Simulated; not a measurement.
# F6TiK2, PBE +U: a self-consistent calculation at fixed positions

Program: an electronic-structure code (development build), plane waves with its own PAW datasets. The cell is strained, with displaced atoms. It was generated, and needn't be a real material.

## Input

Lengths are in Å, energies in eV and positions fractional. Keys for the starting density, mixing and convergence are left out.

```yaml
crystal:
  lattice:
    - [5.777409, 0.006275, -0.002937]
    - [-2.88327, 5.000369, -0.000762]
    - [-0.002393, -0.002098, 4.703317]
  atoms:
    - { symbol: F, position: [0.163556, 0.855919, 0.277667] }
    - { symbol: F, position: [0.151812, 0.319518, 0.240021] }
    - { symbol: F, position: [0.679308, 0.857074, 0.240851] }
    - { symbol: F, position: [0.871028, 0.202384, 0.771284] }
    - { symbol: F, position: [0.286563, 0.142499, 0.76761] }
    - { symbol: F, position: [0.862718, 0.702925, 0.761796] }
    - { symbol: Ti, position: [0.00791, 0.048798, 0.006127] }
    - { symbol: K, position: [0.356301, 0.663298, 0.709128] }
    - { symbol: K, position: [0.667034, 0.337501, 0.282836] }
kpoints:
  mp_grid: { grid: [4, 4, 4], shift: [0.0, 0.0, 0.5] }
magnetization:
  spin_polarized: true
scf:
  occupations: { method: gaussian, width: 0.0281 }
hamiltonian:
  pseudopotentials: { kind: paw }
  xc: pbe
  hubbard:
    projectors: all-electron-ortho-atomic
    sites:
      - { species: Ti, l: d, u_eff: 6.08 }
      - { species: F, l: p, u_eff: 0.0 }
    v: [{ species: [Ti, F], l: [d, p], v: 0.39, r_cut: 2.094 }]
basis:
  ecutwfc: 420
```

## Result

- Free energy: -10432.7171 eV per cell, -1159.1908 eV per atom (its zero depends on the PAW datasets)
- Energy extrapolated to zero smearing: -10432.7171 eV per cell
- Valence electrons: 72
- k-points at the start of the run: 32
- Spin: collinear, with every site's spin moment under 0.01 μB

Electrons near each atom are the smooth valence density's integral over a sphere (radii in Å: F 0.96, Ti 1.40, K 1.40). The spheres may overlap, only waves up to 11 Å⁻¹ are summed, and the values aren't ionic charges.

| Atom | Electrons |
|---|---|
| F 1 | 6.68 |
| F 2 | 6.78 |
| F 3 | 6.71 |
| F 4 | 6.74 |
| F 5 | 6.74 |
| F 6 | 6.69 |
| Ti 7 | 12.18 |
| K 8 | 7.82 |
| K 9 | 7.81 |

Long-wave Fourier components of the smooth valence density, as its integral over the cell times exp(-iG·r), in electrons:

| h k l | d, Å | Re | Im |
|---|---|---|---|
| 1 0 0 | 5.008 | 13.1 | -1.54 |
| 0 1 0 | 5.003 | 11.1 | -3.30 |
| 1 -1 0 | 4.999 | 11.3 | 3.09 |
| 0 0 1 | 4.703 | 7.62 | -0.46 |
| 1 0 -1 | 3.431 | 7.69 | -0.85 |
| 0 1 -1 | 3.429 | 9.63 | -2.85 |
| 1 0 1 | 3.426 | 10.9 | 2.62 |
| 1 -1 -1 | 3.426 | 9.87 | 1.98 |
| 0 1 1 | 3.425 | 7.42 | -5.70 |
| 1 -1 1 | 3.425 | 8.86 | 4.03 |
| 1 1 0 | 2.892 | 5.93 | -6.11 |
| 2 -1 0 | 2.889 | 6.08 | -2.06 |
| 1 -2 0 | 2.886 | 5.05 | 0.37 |
| 2 0 0 | 2.504 | -9.50 | -1.03 |

This state isn't known to be the ground state.
